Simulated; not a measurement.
# Ca2IP, PBEsol: a self-consistent calculation at fixed positions

Program: an electronic-structure code (development build), plane waves with its own PAW datasets. The cell is strained, with displaced atoms. It was generated, and needn't be a real material.

## Input

Lengths are in Å, energies in eV and positions fractional. Keys for the starting density, mixing and convergence are left out.

```yaml
crystal:
  lattice:
    - [4.362248, -0.044883, 0.045688]
    - [-2.219994, 3.9136, -0.092275]
    - [-2.115673, 1.181907, 7.353166]
  atoms:
    - { symbol: Ca, position: [0.215745, 0.820534, 0.661429] }
    - { symbol: Ca, position: [0.823484, 0.211954, 0.331439] }
    - { symbol: I, position: [0.050715, 0.991309, 0.980262] }
    - { symbol: P, position: [0.542281, 0.471629, 0.52774] }
kpoints:
  mp_grid: { grid: [5, 5, 3], shift: [0.0, 0.5, 0.5] }
magnetization:
  spin_polarized: false
scf:
  occupations: { method: fermi_dirac, width: 0.0933 }
  lower_state_search: "off"
hamiltonian:
  pseudopotentials: { kind: paw }
  xc: pbesol
basis:
  ecutwfc: 420
```

## Result

- Free energy: -11764.7975 eV per cell, -2941.1994 eV per atom (its zero depends on the PAW datasets)
- Energy extrapolated to zero smearing: -11764.7975 eV per cell
- Valence electrons: 42
- k-points at the start of the run: 38
- Spin: not polarised

Electrons near each atom are the smooth valence density's integral over a sphere (radii in Å: Ca 1.40, I 1.40, P 1.39). The spheres may overlap, only waves up to 11 Å⁻¹ are summed, and the values aren't ionic charges.

| Atom | Electrons |
|---|---|
| Ca 1 | 8.56 |
| Ca 2 | 8.38 |
| I 3 | 15.11 |
| P 4 | 4.56 |

Long-wave Fourier components of the smooth valence density, as the integral over the cell of the density times exp(-iG·r), in electrons:

| h k l | d, Å | Re | Im |
|---|---|---|---|
| 0 0 1 | 7.394 | 2.04 | 2.53 |
| 0 1 0 | 3.854 | 13.7 | -0.29 |
| 1 -1 -1 | 3.757 | 5.90 | -4.82 |
| 1 0 0 | 3.719 | 12.9 | -3.57 |
| 0 0 2 | 3.697 | 7.93 | 1.70 |
| 1 -1 0 | 3.666 | 3.42 | -5.33 |
| 0 1 1 | 3.629 | 1.65 | 3.14 |
| 1 0 -1 | 3.571 | 0.73 | -3.43 |
| 0 1 -1 | 3.239 | 20.3 | -0.93 |
| 1 0 1 | 3.119 | 19.4 | -3.59 |
| 1 -1 -2 | 3.103 | 21.0 | -6.98 |
| 1 -1 1 | 2.955 | 18.7 | -1.48 |
| 1 0 -2 | 2.873 | 13.7 | -6.55 |
| 0 1 2 | 2.873 | 14.9 | 2.73 |

This state isn't known to be the ground state.
